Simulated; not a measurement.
# LuCr8Fe4, PBE: a self-consistent calculation at fixed positions

Program: an electronic-structure code (development build), plane waves with its own PAW datasets. The cell is a known structure type with other elements put in, at an estimated volume. It was generated, and needn't be a real material.

## Input

Lengths are in Å, energies in eV and positions fractional. Keys for the starting density, mixing and convergence are left out.

```yaml
crystal:
  lattice:
    - [0.0, 0.0, 4.954469]
    - [4.285275, -4.285275, 2.477234]
    - [4.285275, 4.285275, -2.477234]
  atoms:
    - { symbol: Lu, position: [0.0, 0.0, 0.0] }
    - { symbol: Cr, position: [0.5, 0.7807, 0.7807] }
    - { symbol: Cr, position: [0.2807, 0.2193, 0.7807] }
    - { symbol: Cr, position: [0.5, 0.2193, 0.2193] }
    - { symbol: Cr, position: [0.7193, 0.7807, 0.2193] }
    - { symbol: Cr, position: [0.0, 0.34049, 0.34049] }
    - { symbol: Cr, position: [0.34049, 0.65951, 0.34049] }
    - { symbol: Cr, position: [0.0, 0.65951, 0.65951] }
    - { symbol: Cr, position: [0.65951, 0.34049, 0.65951] }
    - { symbol: Fe, position: [0.5, 0.0, 0.5] }
    - { symbol: Fe, position: [0.5, 0.5, 0.0] }
    - { symbol: Fe, position: [0.0, 0.0, 0.5] }
    - { symbol: Fe, position: [0.0, 0.5, 0.0] }
kpoints:
  mp_grid: { grid: [4, 3, 3], shift: [0.5, 0.0, 0.0] }
magnetization:
  spin_polarized: false
scf:
  occupations: { method: fermi_dirac, width: 0.0175 }
  lower_state_search: "off"
hamiltonian:
  pseudopotentials: { kind: paw }
  xc: pbe
basis:
  ecutwfc: 420
```

## Result

- Free energy: -59672.7132 eV per cell, -4590.2087 eV per atom (its zero depends on the PAW datasets)
- Energy extrapolated to zero smearing: -59672.7052 eV per cell
- Valence electrons: 201
- k-points at the start of the run: 12
- Spin: not polarised

Electrons near each atom are the smooth valence density's integral over a sphere (radii in Å: Lu 1.40, Cr 1.40, Fe 1.40). The spheres may overlap, only waves up to 11 Å⁻¹ are summed, and the values aren't ionic charges.

| Atom | Electrons |
|---|---|
| Lu 1 | 22.96 |
| Cr 2 | 13.58 |
| Cr 3 | 13.58 |
| Cr 4 | 13.58 |
| Cr 5 | 13.58 |
| Cr 6 | 13.36 |
| Cr 7 | 13.36 |
| Cr 8 | 13.36 |
| Cr 9 | 13.36 |
| Fe 10 | 16.10 |
| Fe 11 | 16.10 |
| Fe 12 | 16.09 |
| Fe 13 | 16.09 |

Long-wave Fourier components of the smooth valence density, as its integral over the cell times exp(-iG·r), in electrons:

| h k l | d, Å | Re | Im |
|---|---|---|---|
| 0 0 1 | 6.060 | 5.01 | 0.00 |
| 0 1 0 | 6.060 | 5.01 | 0.00 |
| 1 0 0 | 4.289 | 3.81 | 0.00 |
| 1 0 -1 | 4.289 | 3.81 | 0.00 |
| 1 1 0 | 4.289 | 3.81 | 0.00 |
| 1 1 -1 | 4.289 | 3.81 | 0.00 |
| 0 1 -1 | 4.285 | -18.6 | 0.00 |
| 0 1 1 | 4.285 | -18.6 | 0.00 |
| 1 0 1 | 3.032 | 13.1 | 0.00 |
| 1 1 1 | 3.032 | 13.1 | 0.00 |
| 1 1 -2 | 3.032 | 13.1 | 0.00 |
| 1 2 -1 | 3.032 | 13.1 | 0.00 |
| 1 -1 0 | 3.032 | 13.1 | 0.00 |
| 1 -1 -1 | 3.032 | 13.1 | 0.00 |

This state isn't known to be the ground state.
